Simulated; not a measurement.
# Pr2O6Al2, PBEsol: a self-consistent calculation at fixed positions

Program: an electronic-structure code (development build), plane waves with its own PAW datasets. The cell is strained, with displaced atoms. It was generated, and needn't be a real material.

## Input

Lengths are in Å, energies in eV and positions fractional. Keys for the starting density, mixing and convergence are left out.

```yaml
crystal:
  lattice:
    - [2.825754, 1.588787, 4.426046]
    - [-2.670321, 1.581712, 4.33295]
    - [0.07159, -3.086967, 4.349837]
  atoms:
    - { symbol: Pr, position: [0.25397, 0.269004, 0.242126] }
    - { symbol: Pr, position: [0.735017, 0.754343, 0.747152] }
    - { symbol: O, position: [0.780013, 0.737148, 0.280793] }
    - { symbol: O, position: [0.195627, 0.822183, 0.746162] }
    - { symbol: O, position: [0.773382, 0.259419, 0.749866] }
    - { symbol: O, position: [0.205862, 0.3526, 0.752584] }
    - { symbol: O, position: [0.799463, 0.167754, 0.265339] }
    - { symbol: O, position: [0.262978, 0.758957, 0.248369] }
    - { symbol: Al, position: [0.985937, 0.995503, 0.023241] }
    - { symbol: Al, position: [0.473988, 0.520394, 0.529727] }
kpoints:
  mp_grid: { grid: [4, 4, 4], shift: [0.0, 0.0, 0.5] }
magnetization:
  spin_polarized: false
scf:
  occupations: { method: fermi_dirac }
  lower_state_search: "off"
hamiltonian:
  pseudopotentials: { kind: paw }
  xc: pbesol
basis:
  ecutwfc: 420
```

## Result

- Free energy: -18110.3611 eV per cell, -1811.0361 eV per atom (its zero depends on the PAW datasets)
- Energy extrapolated to zero smearing: -18109.8706 eV per cell
- Valence electrons: 68
- k-points at the start of the run: 32
- Spin: not polarised

Electrons near each atom are the smooth valence density's integral over a sphere (radii in Å: Pr 1.40, O 0.95, Al 1.40). The spheres may overlap, only waves up to 11 Å⁻¹ are summed, and the values aren't ionic charges.

| Atom | Electrons |
|---|---|
| Pr 1 | 10.33 |
| Pr 2 | 10.39 |
| O 3 | 5.77 |
| O 4 | 5.79 |
| O 5 | 5.71 |
| O 6 | 5.78 |
| O 7 | 5.83 |
| O 8 | 5.73 |
| Al 9 | 5.41 |
| Al 10 | 3.66 |

Long-wave Fourier components of the smooth valence density, as the integral over the cell of the density times exp(-iG·r), in electrons:

| h k l | d, Å | Re | Im |
|---|---|---|---|
| 1 0 0 | 4.510 | 5.34 | 0.01 |
| 0 1 0 | 4.417 | 0.59 | 1.46 |
| 0 0 1 | 4.383 | -1.23 | 0.16 |
| 1 1 1 | 4.367 | 2.60 | 0.20 |
| 1 0 1 | 3.878 | -3.92 | -0.80 |
| 1 1 0 | 3.827 | -2.49 | 1.88 |
| 0 1 1 | 3.776 | -2.90 | -4.07 |
| 1 -1 0 | 2.747 | 2.69 | 4.09 |
| 2 1 1 | 2.741 | 2.47 | 5.42 |
| 1 0 -1 | 2.712 | 2.02 | -2.42 |
| 0 1 -1 | 2.707 | 1.44 | 1.46 |
| 1 1 2 | 2.666 | 0.78 | -1.94 |
| 1 2 1 | 2.664 | 4.70 | 1.56 |
| 2 0 1 | 2.362 | 9.19 | 0.07 |

This state isn't known to be the ground state. Spin polarisation was switched off, and a magnetic state may lie much lower.
